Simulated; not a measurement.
# PbVO3, r2SCAN0: a self-consistent calculation at fixed positions

Program: an electronic-structure code (development build), plane waves with its own PAW datasets. The cell matches entry 4004042 of the Crystallography Open Database, at 0.987 times its volume per atom.

## Input

Lengths are in Å, energies in eV and positions fractional. Keys for the starting density, mixing and convergence are left out.

```yaml
crystal:
  lattice:
    - [3.78666147, 0.0, 0.0]
    - [0.0, 3.78666147, 0.0]
    - [0.0, 0.0, 4.65559342]
  atoms:
    - { symbol: Pb, position: [0.0, 0.0, 0.0] }
    - { symbol: V, position: [0.5, 0.5, 0.5668], spin: 2.0 }
    - { symbol: O, position: [0.5, 0.5, 0.2102] }
    - { symbol: O, position: [0.5, 0.0, 0.6889] }
    - { symbol: O, position: [0.0, 0.5, 0.6889] }
kpoints:
  mp_grid: { grid: [5, 5, 4], shift: [0, 0, 0] }
magnetization:
  spin_polarized: true
scf:
  occupations: { method: fermi_dirac }
hamiltonian:
  pseudopotentials: { kind: paw }
  xc: r2scan0
basis:
  ecutwfc: 500
```

## Result

- Free energy: -16540.8208 eV per cell, -3308.1642 eV per atom (its zero depends on the PAW datasets)
- Energy extrapolated to zero smearing: -16540.8208 eV per cell
- Valence electrons: 45
- k-points at the start of the run: 18
- Spin: collinear
- Total spin moment of the cell: about 1.0 μB

Electrons near each atom are the smooth valence density's integral over a sphere (radii in Å: Pb 1.40, V 1.40, O 0.95). The spheres may overlap, only waves up to 11 Å⁻¹ are summed, and the values aren't ionic charges. The spin moments are the program's own, from other spheres that don't overlap.

| Atom | Electrons | Spin moment, μB |
|---|---|---|
| Pb 1 | 11.90 | 0.00 |
| V 2 | 13.39 | 0.75 |
| O 3 | 5.75 | -0.10 |
| O 4 | 5.78 | 0.01 |
| O 5 | 5.78 | 0.01 |

Long-wave Fourier components of the smooth valence density, as its integral over the cell times exp(-iG·r), in electrons:

| h k l | d, Å | Re | Im |
|---|---|---|---|
| 0 0 1 | 4.656 | -1.86 | 8.93 |
| 0 1 0 | 3.787 | -5.22 | 0.00 |
| 1 0 0 | 3.787 | -5.22 | 0.00 |
| 0 1 1 | 2.938 | 13.6 | 1.01 |
| 0 1 -1 | 2.938 | 13.6 | -1.01 |
| 1 0 1 | 2.938 | 13.6 | 1.01 |
| 1 0 -1 | 2.938 | 13.6 | -1.01 |
| 1 1 0 | 2.678 | 9.82 | 0.00 |
| 1 -1 0 | 2.678 | 9.82 | 0.00 |
| 0 0 2 | 2.328 | 1.42 | -11.9 |
| 1 1 1 | 2.321 | 3.08 | -7.76 |
| 1 1 -1 | 2.321 | 3.08 | 7.76 |
| 1 -1 1 | 2.321 | 3.08 | -7.76 |
| 1 -1 -1 | 2.321 | 3.08 | 7.76 |

This state isn't known to be the ground state. A hybrid can settle in a wrong state on a partly filled d or f shell, so these values are doubtful.
